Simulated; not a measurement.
# Ca2Sn2O6, PBE: a self-consistent calculation at fixed positions

Program: an electronic-structure code (development build), plane waves with its own PAW datasets. The cell is strained, with displaced atoms. It was generated, and needn't be a real material.

## Input

Lengths are in Å, energies in eV and positions fractional. Keys for the starting density, mixing and convergence are left out.

```yaml
crystal:
  lattice:
    - [2.547715, -1.781171, -4.60913]
    - [-0.038282, 3.20621, -4.687629]
    - [3.527694, 1.725233, 4.62172]
  atoms:
    - { symbol: Ca, position: [0.373836, 0.359982, 0.103702] }
    - { symbol: Ca, position: [0.63462, 0.636492, 0.895726] }
    - { symbol: Sn, position: [0.164685, 0.157004, 0.465683] }
    - { symbol: Sn, position: [0.834633, 0.845293, 0.530382] }
    - { symbol: O, position: [0.555755, 0.958802, 0.71403] }
    - { symbol: O, position: [0.191659, 0.56148, 0.712358] }
    - { symbol: O, position: [0.962795, 0.198324, 0.716982] }
    - { symbol: O, position: [0.444815, 0.048546, 0.295929] }
    - { symbol: O, position: [0.786266, 0.447358, 0.283309] }
    - { symbol: O, position: [0.042711, 0.806552, 0.282971] }
kpoints:
  mp_grid: { grid: [4, 4, 4], shift: [0.0, 0.5, 0.5] }
magnetization:
  spin_polarized: false
scf:
  occupations: { method: fermi_dirac }
  lower_state_search: "off"
hamiltonian:
  pseudopotentials: { kind: paw }
  xc: pbe
basis:
  ecutwfc: 420
```

## Result

- Free energy: -19093.7350 eV per cell, -1909.3735 eV per atom (its zero depends on the PAW datasets)
- Energy extrapolated to zero smearing: -19093.7350 eV per cell
- Valence electrons: 84
- k-points at the start of the run: 32
- Spin: not polarised

Electrons near each atom are the smooth valence density's integral over a sphere (radii in Å: Ca 1.40, Sn 1.40, O 0.95). The spheres may overlap, only waves up to 11 Å⁻¹ are summed, and the values aren't ionic charges.

| Atom | Electrons |
|---|---|
| Ca 1 | 8.54 |
| Ca 2 | 8.51 |
| Sn 3 | 12.76 |
| Sn 4 | 12.73 |
| O 5 | 5.75 |
| O 6 | 5.71 |
| O 7 | 5.70 |
| O 8 | 5.78 |
| O 9 | 5.70 |
| O 10 | 5.70 |

Long-wave Fourier components of the smooth valence density, as its integral over the cell times exp(-iG·r), in electrons:

| h k l | d, Å | Re | Im |
|---|---|---|---|
| 0 0 1 | 5.119 | -16.9 | -0.18 |
| 0 1 0 | 4.664 | 6.11 | -0.21 |
| 1 1 -1 | 4.640 | 6.25 | 0.63 |
| 1 0 0 | 4.609 | 4.17 | 0.35 |
| 0 1 -1 | 4.167 | -12.7 | 0.04 |
| 1 1 0 | 4.108 | -14.2 | 0.17 |
| 1 0 -1 | 4.056 | -11.8 | -0.32 |
| 1 0 1 | 3.019 | -19.0 | 0.89 |
| 1 1 -2 | 3.015 | -21.8 | 0.86 |
| 0 1 1 | 3.006 | -20.7 | -0.04 |
| 1 2 -1 | 2.839 | 13.6 | -0.17 |
| 1 -1 0 | 2.808 | 14.3 | -0.93 |
| 2 1 -1 | 2.779 | 13.3 | -0.35 |
| 0 1 -2 | 2.621 | 6.66 | -0.70 |

This state isn't known to be the ground state.
